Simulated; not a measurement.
# Pd2Cl4, a composed functional: a self-consistent calculation at fixed positions

Program: an electronic-structure code (development build), plane waves with its own PAW datasets. The cell is strained, with displaced atoms. It was generated, and needn't be a real material.

## Input

Lengths are in Å, energies in eV and positions fractional. Keys for the starting density, mixing and convergence are left out.

```yaml
crystal:
  lattice:
    - [3.873773, -0.003723, 0.001495]
    - [-0.003263, 3.439068, -0.002745]
    - [0.004316, -0.009042, 11.205682]
  atoms:
    - { symbol: Pd, position: [0.978056, 0.51635, 0.01825], spin: 1.0 }
    - { symbol: Pd, position: [0.504655, 0.005859, 0.488983], spin: 1.0 }
    - { symbol: Cl, position: [0.173637, 0.007675, 0.129085], spin: 0.0 }
    - { symbol: Cl, position: [0.343072, 0.535415, 0.620617], spin: 0.0 }
    - { symbol: Cl, position: [0.648406, 0.538881, 0.370448], spin: 0.0 }
    - { symbol: Cl, position: [0.842021, 0.027762, 0.8688], spin: 0.0 }
kpoints:
  mp_grid: { grid: [3, 3, 1], shift: [0, 0, 0] }
magnetization:
  spin_polarized: true
scf:
  occupations: { method: fermi_dirac }
hamiltonian:
  pseudopotentials: { kind: paw }
  xc: { exchange: pbesol, correlation: pbesol, exx: { coeff: 0.146 } }
basis:
  ecutwfc: 420
```

## Result

The hybrid ran on the mesh above. Its free energy and density were then corrected to a 5×5×2 mesh, by adding the change that a PBEsol run showed between the two meshes.

- Free energy: -18097.7665 eV per cell, -3016.2944 eV per atom (its zero depends on the PAW datasets)
- Valence electrons: 64
- k-points at the start of the run: 5
- Spin: collinear, with every site's spin moment under 0.01 μB

Electrons near each atom are the smooth valence density's integral over a sphere (radii in Å: Pd 1.40, Cl 1.28). The spheres may overlap, only waves up to 11 Å⁻¹ are summed, and the values aren't ionic charges.

| Atom | Electrons |
|---|---|
| Pd 1 | 17.32 |
| Pd 2 | 17.49 |
| Cl 3 | 6.31 |
| Cl 4 | 6.23 |
| Cl 5 | 6.35 |
| Cl 6 | 6.14 |

Long-wave Fourier components of the smooth valence density, as its integral over the cell times exp(-iG·r), in electrons:

| h k l | d, Å | Re | Im |
|---|---|---|---|
| 0 0 1 | 11.206 | -0.38 | -3.36 |
| 0 0 2 | 5.603 | 29.9 | -1.36 |
| 1 0 0 | 3.874 | -0.75 | 1.87 |
| 0 0 3 | 3.735 | -1.11 | -6.84 |
| 1 0 1 | 3.662 | 32.3 | 1.36 |
| 1 0 -1 | 3.660 | 32.7 | 1.53 |
| 0 1 0 | 3.439 | 0.21 | 1.86 |
| 0 1 -1 | 3.289 | -14.5 | -0.86 |
| 0 1 1 | 3.286 | -13.3 | 0.51 |
| 1 0 2 | 3.188 | -12.5 | -2.72 |
| 1 0 -2 | 3.185 | 11.4 | 5.78 |
| 0 1 -2 | 2.933 | -0.84 | -3.37 |
| 0 1 2 | 2.929 | 0.51 | 4.90 |
| 0 0 4 | 2.801 | 8.00 | -2.75 |

This state isn't known to be the ground state.
